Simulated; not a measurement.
# Sr2Zn4, PBE: a self-consistent calculation at fixed positions

Program: an electronic-structure code (development build), plane waves with its own PAW datasets. The cell is strained, with displaced atoms. It was generated, and needn't be a real material.

## Input

Lengths are in Å, energies in eV and positions fractional. Keys for the starting density, mixing and convergence are left out.

```yaml
crystal:
  lattice:
    - [-2.429902, 3.937492, 3.826188]
    - [4.893704, -0.007747, 0.02844]
    - [2.417265, 3.790307, -3.687196]
  atoms:
    - { symbol: Sr, position: [0.296496, 0.041426, 0.204551] }
    - { symbol: Sr, position: [0.665032, 0.913626, 0.788107] }
    - { symbol: Zn, position: [0.302919, 0.344373, 0.530985] }
    - { symbol: Zn, position: [0.917093, 0.325796, 0.245925] }
    - { symbol: Zn, position: [0.748751, 0.682891, 0.390231] }
    - { symbol: Zn, position: [0.076783, 0.65054, 0.781737] }
kpoints:
  mp_grid: { grid: [4, 4, 4], shift: [0.0, 0.0, 0.0] }
magnetization:
  spin_polarized: false
scf:
  occupations: { method: cold, width: 0.0728 }
  lower_state_search: "off"
hamiltonian:
  pseudopotentials: { kind: paw }
  xc: pbe
basis:
  ecutwfc: 420
```

## Result

- Free energy: -20365.5518 eV per cell, -3394.2586 eV per atom (its zero depends on the PAW datasets)
- Energy extrapolated to zero smearing: -20365.5507 eV per cell
- Valence electrons: 68
- k-points at the start of the run: 36
- Spin: not polarised

Electrons near each atom are the smooth valence density's integral over a sphere (radii in Å: Sr 1.40, Zn 1.40). The spheres may overlap, only waves up to 11 Å⁻¹ are summed, and the values aren't ionic charges.

| Atom | Electrons |
|---|---|
| Sr 1 | 8.10 |
| Sr 2 | 8.06 |
| Zn 3 | 11.21 |
| Zn 4 | 11.24 |
| Zn 5 | 11.23 |
| Zn 6 | 11.14 |

Long-wave Fourier components of the smooth valence density, as its integral over the cell times exp(-iG·r), in electrons:

| h k l | d, Å | Re | Im |
|---|---|---|---|
| 1 0 0 | 5.496 | 9.13 | 0.20 |
| 0 0 1 | 5.299 | -12.4 | -4.84 |
| 1 -1 0 | 4.140 | 1.26 | -0.48 |
| 0 1 0 | 4.127 | -8.29 | 1.69 |
| 0 1 1 | 4.127 | -3.74 | 2.51 |
| 1 -1 -1 | 4.082 | -12.7 | 3.56 |
| 1 0 1 | 3.862 | 10.3 | -1.51 |
| 1 0 -1 | 3.769 | -2.71 | 2.18 |
| 1 1 1 | 2.844 | -16.2 | -2.18 |
| 2 -1 0 | 2.838 | -21.4 | -0.81 |
| 1 1 0 | 2.825 | -19.0 | 1.43 |
| 2 -1 -1 | 2.800 | -15.5 | 3.81 |
| 1 -1 1 | 2.796 | -17.7 | -3.68 |
| 0 1 -1 | 2.774 | 18.6 | 2.30 |

This state isn't known to be the ground state.
